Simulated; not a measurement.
# Cr2Cl6Rb2, PBE +U: a self-consistent calculation at fixed positions

Program: an electronic-structure code (development build), plane waves with its own PAW datasets. The cell is a known structure type with other elements put in, at an estimated volume. It was generated, and needn't be a real material.

## Input

Lengths are in Å, energies in eV and positions fractional. Keys for the starting density, mixing and convergence are left out.

```yaml
crystal:
  lattice:
    - [0.0, 5.15278367, 5.15278367]
    - [5.15278367, 0.0, 5.15278367]
    - [5.15278367, 5.15278367, 0.0]
  atoms:
    - { symbol: Cr, position: [0.0, 0.0, 0.0], spin: 4.0 }
    - { symbol: Cr, position: [0.5, 0.5, 0.5], spin: 4.0 }
    - { symbol: Cl, position: [0.75, 0.25, 0.25] }
    - { symbol: Cl, position: [0.25, 0.75, 0.75] }
    - { symbol: Cl, position: [0.25, 0.75, 0.25] }
    - { symbol: Cl, position: [0.75, 0.25, 0.75] }
    - { symbol: Cl, position: [0.25, 0.25, 0.75] }
    - { symbol: Cl, position: [0.75, 0.75, 0.25] }
    - { symbol: Rb, position: [0.25, 0.25, 0.25] }
    - { symbol: Rb, position: [0.75, 0.75, 0.75] }
kpoints:
  mp_grid: { grid: [3, 3, 3], shift: [0.0, 0.0, 0.0] }
magnetization:
  spin_polarized: true
scf:
  occupations: { method: fermi_dirac, width: 0.0323 }
hamiltonian:
  pseudopotentials: { kind: paw }
  xc: pbe
  hubbard:
    projectors: all-electron-ortho-atomic
    sites: [{ species: Cr, l: d, u_eff: 3.34 }]
basis:
  ecutwfc: 420
```

## Result

- Free energy: -19778.3854 eV per cell, -1977.8385 eV per atom (its zero depends on the PAW datasets)
- Energy extrapolated to zero smearing: -19778.3854 eV per cell
- Valence electrons: 88
- k-points at the start of the run: 14 (the crystal's symmetry wasn't imposed)
- Spin: collinear
- Total spin moment of the cell: about 8.0 μB

Electrons near each atom are the smooth valence density's integral over a sphere (radii in Å: Cr 1.40, Cl 1.28, Rb 1.40). The spheres may overlap, only waves up to 11 Å⁻¹ are summed, and the values aren't ionic charges. The spin moments are the program's own, from other spheres that don't overlap.

| Atom | Electrons | Spin moment, μB |
|---|---|---|
| Cr 1 | 12.77 | 3.64 |
| Cr 2 | 12.77 | 3.63 |
| Cl 3 | 6.23 | -0.03 |
| Cl 4 | 6.23 | -0.03 |
| Cl 5 | 6.23 | -0.03 |
| Cl 6 | 6.23 | -0.03 |
| Cl 7 | 6.23 | -0.03 |
| Cl 8 | 6.23 | -0.03 |
| Rb 9 | 7.43 | 0.00 |
| Rb 10 | 7.43 | 0.00 |

Long-wave Fourier components of the smooth valence density, as its integral over the cell times exp(-iG·r), in electrons:

| h k l | d, Å | Re | Im |
|---|---|---|---|
| 0 1 1 | 5.153 | 21.6 | 0.00 |
| 1 0 1 | 5.153 | 21.6 | 0.00 |
| 1 1 0 | 5.153 | 21.6 | 0.00 |
| 0 1 -1 | 3.644 | 21.9 | 0.00 |
| 1 0 -1 | 3.644 | 21.9 | 0.00 |
| 1 1 2 | 3.644 | 22.0 | 0.00 |
| 1 2 1 | 3.644 | 21.9 | 0.00 |
| 1 -1 0 | 3.644 | 22.0 | 0.00 |
| 2 1 1 | 3.644 | 21.9 | 0.00 |
| 1 1 -1 | 3.107 | 0.05 | 0.00 |
| 1 2 0 | 3.107 | 0.05 | 0.00 |
| 2 1 0 | 3.107 | 0.05 | 0.00 |
| 2 2 1 | 3.107 | 0.05 | 0.00 |
| 0 0 2 | 2.975 | -10.6 | 0.00 |

This state isn't known to be the ground state.
